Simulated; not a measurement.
# NpO2, PBE +U with spin-orbit coupling: a self-consistent calculation at fixed positions

Program: an electronic-structure code (development build), plane waves with its own PAW datasets. The cell is a known structure type with other elements put in, at an estimated volume. It was generated, and needn't be a real material.

## Input

Lengths are in Å, energies in eV and positions fractional. Keys for the starting density, mixing and convergence are left out.

```yaml
crystal:
  lattice:
    - [0.0, 2.75655778, 2.75655778]
    - [2.75655778, 0.0, 2.75655778]
    - [2.75655778, 2.75655778, 0.0]
  atoms:
    - { symbol: Np, position: [0.0, 0.0, 0.0] }
    - { symbol: O, position: [0.25, 0.25, 0.25] }
    - { symbol: O, position: [0.75, 0.75, 0.75] }
kpoints:
  mp_grid: { grid: [6, 6, 6], shift: [0.0, 0.0, 0.0] }
magnetization:
  noncollinear: true
  spin_orbit: true
scf:
  occupations: { method: gaussian, width: 0.0183 }
hamiltonian:
  pseudopotentials: { kind: paw_fr }
  xc: pbe
  hubbard:
    projectors: all-electron-ortho-atomic
    sites: [{ species: Np, l: f, u: 5.28, j: 0.41 }]
basis:
  ecutwfc: 420
```

## Result

- Free energy: -15792.2043 eV per cell, -5264.0681 eV per atom (its zero depends on the PAW datasets)
- Energy extrapolated to zero smearing: -15792.2040 eV per cell
- Valence electrons: 27
- k-points at the start of the run: 112 (the crystal's symmetry wasn't imposed)
- Spin: spinor wavefunctions, with every site's spin moment under 0.01 μB

Electrons near each atom are the smooth valence density's integral over a sphere (radii in Å: Np 1.40, O 0.95). The spheres may overlap, only waves up to 11 Å⁻¹ are summed, and the values aren't ionic charges.

| Atom | Electrons |
|---|---|
| Np 1 | 11.95 |
| O 2 | 5.71 |
| O 3 | 5.71 |

Eigenvalues of the Hubbard occupation matrices (spin and orbital together):

- Np 1 5f: 0.02 0.02 0.03 0.03 0.03 0.03 0.03 0.03 0.12 0.12 0.63 0.63 0.99 0.99

Long-wave Fourier components of the smooth valence density, as the integral over the cell of the density times exp(-iG·r), in electrons:

| h k l | d, Å | Re | Im |
|---|---|---|---|
| 0 0 1 | 3.183 | 7.04 | 0.00 |
| 0 1 0 | 3.183 | 7.04 | 0.00 |
| 1 0 0 | 3.183 | 7.04 | 0.00 |
| 1 1 1 | 3.183 | 7.03 | 0.00 |
| 0 1 1 | 2.757 | -2.86 | 0.00 |
| 1 0 1 | 2.757 | -2.86 | 0.00 |
| 1 1 0 | 2.757 | -2.86 | 0.00 |
| 0 1 -1 | 1.949 | 8.52 | 0.00 |
| 1 0 -1 | 1.949 | 8.52 | 0.00 |
| 1 1 2 | 1.949 | 8.53 | 0.00 |
| 1 2 1 | 1.949 | 8.53 | 0.00 |
| 1 -1 0 | 1.949 | 8.52 | 0.00 |
| 2 1 1 | 1.949 | 8.53 | 0.00 |
| 0 1 2 | 1.662 | 1.51 | 0.00 |

A later search on this cell and these settings reached a lower state, so the state above isn't the ground state. An open f shell has many self-consistent states, and a run often ends in a higher one.
